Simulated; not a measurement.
# Zn8Li2P6Pr2, PBE: a self-consistent calculation at fixed positions

Program: an electronic-structure code (development build), plane waves with its own PAW datasets. The cell is a stack of two films. It was generated, and needn't be a real material.

## Input

Lengths are in Å, energies in eV and positions fractional. Keys for the starting density, mixing and convergence are left out.

```yaml
crystal:
  lattice:
    - [4.207967, 0.048289, -0.00335]
    - [2.062164, -3.730634, -0.040342]
    - [-0.017825, 0.237586, 22.561781]
  atoms:
    - { symbol: Zn, position: [0.029175, 0.92043, 0.113008] }
    - { symbol: Zn, position: [0.253711, 0.23905, 0.157125] }
    - { symbol: Li, position: [0.172628, 0.311272, 0.042228] }
    - { symbol: Li, position: [0.638485, 0.604874, 0.070807] }
    - { symbol: P, position: [0.02287, 0.902131, 0.195982] }
    - { symbol: P, position: [0.374801, 0.297921, 0.623823] }
    - { symbol: P, position: [0.12806, 0.931222, 0.463684] }
    - { symbol: P, position: [0.475423, 0.205288, 0.891066] }
    - { symbol: Zn, position: [0.112247, 0.896097, 0.637152] }
    - { symbol: Zn, position: [0.356748, 0.207778, 0.245654] }
    - { symbol: Zn, position: [0.070001, 0.882916, 0.844435] }
    - { symbol: Zn, position: [0.339385, 0.351942, 0.433921] }
    - { symbol: Zn, position: [0.136642, 0.853744, 0.348948] }
    - { symbol: Zn, position: [0.373798, 0.258318, 0.745645] }
    - { symbol: P, position: [0.138952, 0.932371, 0.749677] }
    - { symbol: P, position: [0.440275, 0.214993, 0.337336] }
    - { symbol: Pr, position: [0.763165, 0.611375, 0.537564] }
    - { symbol: Pr, position: [0.722588, 0.59507, 0.953366] }
kpoints:
  mp_grid: { grid: [5, 5, 1], shift: [0.0, 0.5, 0.5] }
magnetization:
  spin_polarized: false
scf:
  occupations: { method: fermi_dirac }
  lower_state_search: "off"
hamiltonian:
  pseudopotentials: { kind: paw }
  xc: pbe
basis:
  ecutwfc: 420
```

## Result

- Free energy: -45362.9288 eV per cell, -2520.1627 eV per atom (its zero depends on the PAW datasets)
- Energy extrapolated to zero smearing: -45362.3943 eV per cell
- Valence electrons: 158
- k-points at the start of the run: 13
- Spin: not polarised

Electrons near each atom are the smooth valence density's integral over a sphere (radii in Å: Zn 1.40, Li 1.40, P 1.39, Pr 1.40). The spheres may overlap, only waves up to 11 Å⁻¹ are summed, and the values aren't ionic charges.

| Atom | Electrons |
|---|---|
| Zn 1 | 12.03 |
| Zn 2 | 11.88 |
| Li 3 | 2.93 |
| Li 4 | 2.90 |
| P 5 | 5.04 |
| P 6 | 4.54 |
| P 7 | 4.63 |
| P 8 | 4.53 |
| Zn 9 | 11.35 |
| Zn 10 | 11.78 |
| Zn 11 | 11.32 |
| Zn 12 | 11.53 |
| Zn 13 | 11.28 |
| Zn 14 | 11.37 |
| P 15 | 4.86 |
| P 16 | 4.89 |
| Pr 17 | 10.40 |
| Pr 18 | 10.52 |

Long-wave Fourier components of the smooth valence density, as its integral over the cell times exp(-iG·r), in electrons:

| h k l | d, Å | Re | Im |
|---|---|---|---|
| 0 0 1 | 22.558 | -3.41 | -7.10 |
| 0 0 2 | 11.279 | -8.19 | -3.88 |
| 0 0 3 | 7.519 | -11.7 | -4.15 |
| 0 0 4 | 5.639 | -15.8 | 8.18 |
| 0 0 5 | 4.512 | -0.35 | 9.06 |
| 0 0 6 | 3.760 | -3.03 | 10.9 |
| 0 1 0 | 3.753 | 18.9 | -7.21 |
| 0 1 -1 | 3.715 | 15.7 | 2.50 |
| 1 0 0 | 3.706 | 11.5 | -43.4 |
| 0 1 1 | 3.690 | -7.34 | -2.82 |
| 1 0 1 | 3.662 | -6.61 | 10.2 |
| 1 0 -1 | 3.652 | 17.7 | 8.24 |
| 1 1 0 | 3.635 | 2.19 | 16.4 |
| 1 1 -1 | 3.595 | -5.78 | -17.7 |

This state isn't known to be the ground state.
